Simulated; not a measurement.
# Cl5H2Rb, revPBE0: a self-consistent calculation at fixed positions

Program: an electronic-structure code (development build), plane waves with its own PAW datasets. The cell is a known structure type with other elements put in, at an estimated volume, with no exact symmetry. It was generated, and needn't be a real material.

## Input

Lengths are in Å, energies in eV and positions fractional. Keys for the starting density, mixing and convergence are left out.

```yaml
crystal:
  lattice:
    - [4.707545, 2.779464, 0.0]
    - [4.751212, -2.779464, 0.0]
    - [0.126603, -0.040786, -7.252864]
  atoms:
    - { symbol: Cl, position: [0.323, 0.315, 0.2] }
    - { symbol: Cl, position: [0.584, 0.916, 0.475] }
    - { symbol: H, position: [0.695, 0.605, 0.587] }
    - { symbol: Cl, position: [0.661, 0.673, 0.825] }
    - { symbol: Cl, position: [0.034, 0.366, 0.533] }
    - { symbol: H, position: [0.36, 0.26, 0.437] }
    - { symbol: Cl, position: [0.47, 0.48, 0.53] }
    - { symbol: Rb, position: [0.0, 0.0, 0.0] }
kpoints:
  mp_grid: { grid: [2, 2, 2], shift: [0, 0, 0] }
magnetization:
  spin_polarized: false
scf:
  occupations: { method: fermi_dirac }
hamiltonian:
  pseudopotentials: { kind: paw }
  xc: revpbe0
basis:
  ecutwfc: 420
```

## Result

The hybrid ran on the mesh above. Its free energy and density were then corrected to a 4×4×3 mesh, by adding the change that a revPBE run showed between the two meshes.

- Free energy: -8715.7089 eV per cell, -1089.4636 eV per atom (its zero depends on the PAW datasets)
- Valence electrons: 46
- k-points at the start of the run: 8
- Spin: not polarised

Electrons near each atom are the smooth valence density's integral over a sphere (radii in Å: Cl 1.28, H 0.66, Rb 1.40). The spheres may overlap, only waves up to 11 Å⁻¹ are summed, and the values aren't ionic charges.

| Atom | Electrons |
|---|---|
| Cl 1 | 6.21 |
| Cl 2 | 6.22 |
| H 3 | 0.58 |
| Cl 4 | 6.22 |
| Cl 5 | 6.22 |
| H 6 | 0.58 |
| Cl 7 | 6.18 |
| Rb 8 | 7.44 |

Long-wave Fourier components of the smooth valence density, as its integral over the cell times exp(-iG·r), in electrons:

| h k l | d, Å | Re | Im |
|---|---|---|---|
| 0 0 1 | 7.253 | -7.46 | 1.22 |
| 0 1 0 | 4.809 | -3.18 | -2.40 |
| 1 0 0 | 4.776 | -4.29 | 0.41 |
| 1 1 0 | 4.729 | -5.26 | -2.23 |
| 0 1 1 | 4.033 | 0.83 | -0.09 |
| 1 0 1 | 3.996 | 0.81 | 0.49 |
| 1 1 1 | 3.993 | 16.0 | 2.30 |
| 0 1 -1 | 3.983 | 15.2 | 5.02 |
| 1 0 -1 | 3.982 | 15.7 | -0.56 |
| 1 1 -1 | 3.930 | 0.13 | -1.02 |
| 0 0 2 | 3.626 | 11.7 | -1.08 |
| 0 1 2 | 2.915 | -1.76 | 2.24 |
| 1 1 2 | 2.902 | 6.65 | -2.46 |
| 1 0 2 | 2.894 | -1.21 | -0.53 |

This state isn't known to be the ground state.
